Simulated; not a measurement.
# Al4Hg2Se8, PBE: a self-consistent calculation at fixed positions

Program: an electronic-structure code (development build), plane waves with its own PAW datasets. The cell is a slab in vacuum. It was generated, and needn't be a real material.

## Input

Lengths are in Å, energies in eV and positions fractional. Keys for the starting density, mixing and convergence are left out.

```yaml
crystal:
  lattice:
    - [5.720928, 0.0, 0.0]
    - [0.394645, 5.770565, 0.0]
    - [0.0, 0.0, 22.933516]
  atoms:
    - { symbol: Al, position: [0.206304, 0.728898, 0.200502] }
    - { symbol: Al, position: [0.683521, 0.211572, 0.419198] }
    - { symbol: Hg, position: [0.171592, 0.172453, 0.083571] }
    - { symbol: Hg, position: [0.68589, 0.694089, 0.310102] }
    - { symbol: Se, position: [0.486401, 0.460401, 0.027072] }
    - { symbol: Se, position: [0.941844, 0.976251, 0.244503] }
    - { symbol: Se, position: [0.926776, 0.466346, 0.153833] }
    - { symbol: Se, position: [0.439994, 0.955903, 0.37203] }
    - { symbol: Se, position: [0.927152, 0.942085, 0.03023] }
    - { symbol: Se, position: [0.436672, 0.439517, 0.250796] }
    - { symbol: Se, position: [0.430026, 0.926584, 0.151291] }
    - { symbol: Se, position: [0.972094, 0.446943, 0.36326] }
    - { symbol: Al, position: [0.684358, 0.682928, 0.09349] }
    - { symbol: Al, position: [0.132157, 0.249744, 0.312199] }
kpoints:
  mp_grid: { grid: [3, 3, 1], shift: [0.0, 0.0, 0.0] }
magnetization:
  spin_polarized: false
scf:
  occupations: { method: fermi_dirac }
  lower_state_search: "off"
hamiltonian:
  pseudopotentials: { kind: paw }
  xc: pbe
basis:
  ecutwfc: 420
```

## Result

- Free energy: -73529.6575 eV per cell, -5252.1184 eV per atom (its zero depends on the PAW datasets)
- Energy extrapolated to zero smearing: -73529.5301 eV per cell
- Valence electrons: 180
- k-points at the start of the run: 5
- Spin: not polarised

Electrons near each atom are the smooth valence density's integral over a sphere (radii in Å: Al 1.40, Hg 1.40, Se 1.40). The spheres may overlap, only waves up to 11 Å⁻¹ are summed, and the values aren't ionic charges.

| Atom | Electrons |
|---|---|
| Al 1 | 2.75 |
| Al 2 | 1.86 |
| Hg 3 | 18.73 |
| Hg 4 | 18.79 |
| Se 5 | 14.87 |
| Se 6 | 15.14 |
| Se 7 | 15.16 |
| Se 8 | 15.14 |
| Se 9 | 14.98 |
| Se 10 | 15.14 |
| Se 11 | 15.37 |
| Se 12 | 15.55 |
| Al 13 | 2.38 |
| Al 14 | 3.06 |

Long-wave Fourier components of the smooth valence density, as its integral over the cell times exp(-iG·r), in electrons:

| h k l | d, Å | Re | Im |
|---|---|---|---|
| 0 0 1 | 22.933 | 38.2 | -124 |
| 0 0 2 | 11.467 | -21.4 | -13.6 |
| 0 0 3 | 7.644 | 35.5 | -24.0 |
| 0 1 0 | 5.771 | 0.98 | 1.86 |
| 0 0 4 | 5.733 | -9.15 | -36.0 |
| 1 0 0 | 5.708 | 1.03 | 2.98 |
| 0 1 1 | 5.596 | 13.5 | -8.81 |
| 0 1 -1 | 5.596 | 0.17 | -13.3 |
| 1 0 1 | 5.539 | 12.9 | -11.5 |
| 1 0 -1 | 5.539 | 3.27 | -11.8 |
| 0 1 2 | 5.155 | -5.22 | -24.9 |
| 0 1 -2 | 5.155 | 23.0 | -5.47 |
| 1 0 2 | 5.110 | -14.5 | -21.4 |
| 1 0 -2 | 5.110 | 21.5 | 0.41 |

This state isn't known to be the ground state.
